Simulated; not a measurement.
# S4Sb4Br4, r2SCAN: a self-consistent calculation at fixed positions

Program: an electronic-structure code (development build), plane waves with its own PAW datasets. The cell is a known structure type with other elements put in, at an estimated volume, with no exact symmetry. It was generated, and needn't be a real material.

## Input

Lengths are in Å, energies in eV and positions fractional. Keys for the starting density, mixing and convergence are left out.

```yaml
crystal:
  lattice:
    - [8.1559407, -0.01366939, 0.00684513]
    - [-0.01625234, 9.69990028, 0.01136978]
    - [0.00329382, 0.0046012, 3.91958135]
  atoms:
    - { symbol: S, position: [0.837046, 0.045852, 0.272025] }
    - { symbol: S, position: [0.158589, 0.956646, 0.759484] }
    - { symbol: S, position: [0.348147, 0.445536, 0.26322] }
    - { symbol: S, position: [0.657524, 0.539164, 0.752428] }
    - { symbol: Sb, position: [0.125455, 0.120773, 0.261785] }
    - { symbol: Sb, position: [0.888009, 0.880856, 0.742505] }
    - { symbol: Sb, position: [0.615777, 0.382764, 0.242087] }
    - { symbol: Sb, position: [0.388101, 0.62414, 0.747584] }
    - { symbol: Br, position: [0.514531, 0.829186, 0.258618] }
    - { symbol: Br, position: [0.494316, 0.168199, 0.751094] }
    - { symbol: Br, position: [0.997337, 0.667891, 0.227603] }
    - { symbol: Br, position: [0.997826, 0.332933, 0.760818] }
kpoints:
  mp_grid: { grid: [3, 2, 5], shift: [0.0, 0.0, 0.5] }
magnetization:
  spin_polarized: false
scf:
  occupations: { method: fermi_dirac }
  lower_state_search: "off"
hamiltonian:
  pseudopotentials: { kind: paw }
  xc: r2scan
basis:
  ecutwfc: 500
```

## Result

- Free energy: -40796.0122 eV per cell, -3399.6677 eV per atom (its zero depends on the PAW datasets)
- Energy extrapolated to zero smearing: -40796.0121 eV per cell
- Valence electrons: 112
- k-points at the start of the run: 16
- Spin: not polarised

Electrons near each atom are the smooth valence density's integral over a sphere (radii in Å: S 1.32, Sb 1.40, Br 1.40). The spheres may overlap, only waves up to 11 Å⁻¹ are summed, and the values aren't ionic charges.

| Atom | Electrons |
|---|---|
| S 1 | 5.40 |
| S 2 | 5.50 |
| S 3 | 5.48 |
| S 4 | 5.52 |
| Sb 5 | 12.95 |
| Sb 6 | 13.05 |
| Sb 7 | 13.13 |
| Sb 8 | 12.97 |
| Br 9 | 6.05 |
| Br 10 | 6.05 |
| Br 11 | 6.05 |
| Br 12 | 6.04 |

Long-wave Fourier components of the smooth valence density, as the integral over the cell of the density times exp(-iG·r), in electrons:

| h k l | d, Å | Re | Im |
|---|---|---|---|
| 0 1 0 | 9.700 | -0.01 | -0.22 |
| 1 0 0 | 8.156 | -0.85 | 0.16 |
| 1 -1 0 | 6.253 | 27.8 | -1.31 |
| 1 1 0 | 6.232 | 25.7 | -0.70 |
| 0 2 0 | 4.850 | 6.69 | 0.47 |
| 1 -2 0 | 4.175 | 22.5 | 0.38 |
| 1 2 0 | 4.162 | -22.2 | 1.42 |
| 2 0 0 | 4.078 | 15.9 | -0.38 |
| 0 0 1 | 3.920 | -0.77 | 0.12 |
| 2 -1 0 | 3.764 | 21.9 | -1.70 |
| 2 1 0 | 3.755 | -24.9 | 1.60 |
| 0 1 1 | 3.637 | -19.7 | 0.47 |
| 0 1 -1 | 3.631 | 16.4 | -0.26 |
| 1 0 1 | 3.535 | 0.02 | 0.95 |

This state isn't known to be the ground state.
